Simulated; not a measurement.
# Ga4Tb2, PBE: a self-consistent calculation at fixed positions

Program: an electronic-structure code (development build), plane waves with its own PAW datasets. The cell matches entry 1523792 of the Crystallography Open Database, at 1.039 times its volume per atom.

## Input

Lengths are in Å, energies in eV and positions fractional. Keys for the starting density, mixing and convergence are left out.

```yaml
crystal:
  lattice:
    - [8.52559623, 0.0, 0.0]
    - [-2.13139906, 3.69169052, 0.0]
    - [0.0, 0.0, 4.14734101]
  atoms:
    - { symbol: Ga, position: [0.16665, 0.6667, 0.5] }
    - { symbol: Ga, position: [0.66665, 0.6667, 0.5] }
    - { symbol: Ga, position: [0.3333, 0.3333, 0.5] }
    - { symbol: Ga, position: [0.8333, 0.3333, 0.5] }
    - { symbol: Tb, position: [0.0, 0.0, 0.0], spin: 6.0 }
    - { symbol: Tb, position: [0.5, 0.0, 0.0], spin: -6.0 }
kpoints:
  mp_grid: { grid: [3, 5, 4], shift: [0.5, 0.5, 0.5] }
magnetization:
  spin_polarized: true
scf:
  occupations: { method: cold, width: 0.0148 }
hamiltonian:
  pseudopotentials: { kind: paw }
  xc: pbe
basis:
  ecutwfc: 420
```

## Result

- Free energy: -35023.2402 eV per cell, -5837.2067 eV per atom (its zero depends on the PAW datasets)
- Energy extrapolated to zero smearing: -35023.2402 eV per cell
- Valence electrons: 90
- k-points at the start of the run: 30 (the crystal's symmetry wasn't imposed)
- Spin: collinear
- Total spin moment of the cell: about 0.0 μB

Electrons near each atom are the smooth valence density's integral over a sphere (radii in Å: Ga 1.40, Tb 1.40). The spheres may overlap, only waves up to 11 Å⁻¹ are summed, and the values aren't ionic charges. The spin moments are the program's own, from other spheres that don't overlap.

| Atom | Electrons | Spin moment, μB |
|---|---|---|
| Ga 1 | 12.26 | 0.00 |
| Ga 2 | 12.26 | 0.00 |
| Ga 3 | 12.26 | 0.00 |
| Ga 4 | 12.26 | 0.00 |
| Tb 5 | 16.68 | 5.88 |
| Tb 6 | 16.68 | -5.88 |

Long-wave Fourier components of the smooth valence density, as its integral over the cell times exp(-iG·r), in electrons:

| h k l | d, Å | Re | Im |
|---|---|---|---|
| 0 0 1 | 4.147 | -13.9 | 0.00 |
| 2 -1 0 | 3.692 | 6.21 | -0.01 |
| 2 0 0 | 3.692 | 6.20 | -0.01 |
| 0 1 0 | 3.692 | 6.22 | 0.00 |
| 2 -1 1 | 2.757 | 38.7 | 0.01 |
| 2 -1 -1 | 2.757 | 38.8 | 0.01 |
| 2 0 1 | 2.757 | 38.8 | 0.01 |
| 2 0 -1 | 2.757 | 38.7 | 0.01 |
| 0 1 1 | 2.757 | 38.7 | 0.00 |
| 0 1 -1 | 2.757 | 38.7 | 0.00 |
| 4 -1 0 | 2.131 | 45.5 | 0.02 |
| 2 -2 0 | 2.131 | 45.5 | 0.01 |
| 2 1 0 | 2.131 | 45.5 | 0.01 |
| 0 0 2 | 2.074 | 44.4 | 0.00 |

This state isn't known to be the ground state. An open f shell has many self-consistent states, and a run often ends in a higher one.
